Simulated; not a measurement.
# Rb2Ti2F5, PBEsol: a self-consistent calculation at fixed positions

Program: an electronic-structure code (development build), plane waves with its own PAW datasets. The cell is a known structure type with other elements put in, then strained and with its atoms displaced. It was generated, and needn't be a real material.

## Input

Lengths are in Å, energies in eV and positions fractional. Keys for the starting density, mixing and convergence are left out.

```yaml
crystal:
  lattice:
    - [0.044124, 4.002628, -0.029571]
    - [5.921422, -1.935807, 0.063073]
    - [1.254717, 0.067872, -7.190231]
  atoms:
    - { symbol: Rb, position: [0.61434, 0.206095, 0.159124] }
    - { symbol: Rb, position: [0.473778, 0.837733, 0.853642] }
    - { symbol: Ti, position: [0.837431, 0.674463, 0.425521] }
    - { symbol: Ti, position: [0.148187, 0.303548, 0.57735] }
    - { symbol: F, position: [0.69886, 0.362902, 0.502361] }
    - { symbol: F, position: [0.300951, 0.619473, 0.477839] }
    - { symbol: F, position: [0.970546, 0.99666, 0.505067] }
    - { symbol: F, position: [0.856473, 0.748613, 0.172966] }
    - { symbol: F, position: [0.075883, 0.245534, 0.823893] }
kpoints:
  mp_grid: { grid: [5, 3, 3], shift: [0.5, 0.5, 0.5] }
magnetization:
  spin_polarized: false
scf:
  occupations: { method: fermi_dirac }
  lower_state_search: "off"
hamiltonian:
  pseudopotentials: { kind: paw }
  xc: pbesol
total_charge: -1
basis:
  ecutwfc: 420
```

## Result

- Free energy: -15379.7802 eV per cell, -1708.8645 eV per atom (its zero depends on the PAW datasets)
- Energy extrapolated to zero smearing: -15379.6075 eV per cell
- Valence electrons: 78
- k-points at the start of the run: 23
- Spin: not polarised

Electrons near each atom are the smooth valence density's integral over a sphere (radii in Å: Rb 1.40, Ti 1.40, F 0.96). The spheres may overlap, only waves up to 11 Å⁻¹ are summed, and the values aren't ionic charges.

| Atom | Electrons |
|---|---|
| Rb 1 | 7.51 |
| Rb 2 | 7.50 |
| Ti 3 | 11.92 |
| Ti 4 | 12.00 |
| F 5 | 6.82 |
| F 6 | 6.81 |
| F 7 | 6.73 |
| F 8 | 6.74 |
| F 9 | 6.76 |

Long-wave Fourier components of the smooth valence density, as its integral over the cell times exp(-iG·r), in electrons:

| h k l | d, Å | Re | Im |
|---|---|---|---|
| 0 0 1 | 7.200 | -24.3 | -0.70 |
| 0 1 0 | 5.862 | -5.03 | -1.68 |
| 0 1 1 | 4.961 | 22.7 | 3.55 |
| 0 1 -1 | 4.220 | 0.76 | -1.67 |
| 1 0 0 | 3.809 | 11.6 | 6.14 |
| 1 -1 0 | 3.765 | 9.39 | 3.64 |
| 0 0 2 | 3.600 | 16.5 | 0.99 |
| 1 0 1 | 3.465 | 3.85 | 2.07 |
| 1 -1 -1 | 3.390 | 9.23 | 0.35 |
| 0 1 2 | 3.319 | -18.2 | -0.28 |
| 1 -1 1 | 3.285 | -26.1 | 0.46 |
| 1 0 -1 | 3.277 | -24.8 | -0.81 |
| 0 2 0 | 2.931 | -20.9 | -0.18 |
| 0 2 1 | 2.885 | -13.8 | 2.64 |

This state isn't known to be the ground state.
